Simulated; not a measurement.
# BaAlZnH, PBE: a self-consistent calculation at fixed positions

Program: an electronic-structure code (development build), plane waves with its own PAW datasets. The cell is a known structure type with other elements put in, at an estimated volume. It was generated, and needn't be a real material.

## Input

Lengths are in Å, energies in eV and positions fractional. Keys for the starting density, mixing and convergence are left out.

```yaml
crystal:
  lattice:
    - [2.144766, 3.714842, 0.0]
    - [-2.144766, 3.714842, 0.0]
    - [0.0, 0.0, 5.149662]
  atoms:
    - { symbol: Ba, position: [0.0, 0.0, 0.0] }
    - { symbol: Al, position: [0.66667, 0.66666, 0.5395] }
    - { symbol: Zn, position: [0.33333, 0.33334, 0.4551] }
    - { symbol: H, position: [0.66667, 0.66666, 0.8703] }
kpoints:
  mp_grid: { grid: [5, 5, 4], shift: [0.0, 0.0, 0.5] }
magnetization:
  spin_polarized: false
scf:
  occupations: { method: fermi_dirac }
  lower_state_search: "off"
hamiltonian:
  pseudopotentials: { kind: paw }
  xc: pbe
basis:
  ecutwfc: 420
```

## Result

- Free energy: -9822.6209 eV per cell, -2455.6552 eV per atom (its zero depends on the PAW datasets)
- Energy extrapolated to zero smearing: -9822.5620 eV per cell
- Valence electrons: 26
- k-points at the start of the run: 14
- Spin: not polarised

Electrons near each atom are the smooth valence density's integral over a sphere (radii in Å: Ba 1.40, Al 1.40, Zn 1.40, H 0.66). The spheres may overlap, only waves up to 11 Å⁻¹ are summed, and the values aren't ionic charges.

| Atom | Electrons |
|---|---|
| Ba 1 | 7.43 |
| Al 2 | 2.23 |
| Zn 3 | 11.35 |
| H 4 | 0.69 |

Long-wave Fourier components of the smooth valence density, as its integral over the cell times exp(-iG·r), in electrons:

| h k l | d, Å | Re | Im |
|---|---|---|---|
| 0 0 1 | 5.150 | -4.59 | -1.86 |
| 0 1 0 | 3.715 | -0.81 | -6.51 |
| 1 0 0 | 3.715 | -0.81 | -6.51 |
| 1 1 0 | 3.715 | -0.81 | 6.51 |
| 0 1 1 | 3.013 | 4.87 | 7.90 |
| 0 1 -1 | 3.013 | 10.1 | 6.21 |
| 1 0 1 | 3.013 | 4.87 | 7.90 |
| 1 0 -1 | 3.013 | 10.1 | 6.21 |
| 1 1 1 | 3.013 | 10.1 | -6.21 |
| 1 1 -1 | 3.013 | 4.87 | -7.90 |
| 0 0 2 | 2.575 | 9.08 | 4.74 |
| 1 -1 0 | 2.145 | 8.48 | 0.00 |
| 2 1 0 | 2.145 | 8.48 | 0.00 |
| 1 2 0 | 2.145 | 8.48 | 0.00 |

This state isn't known to be the ground state.
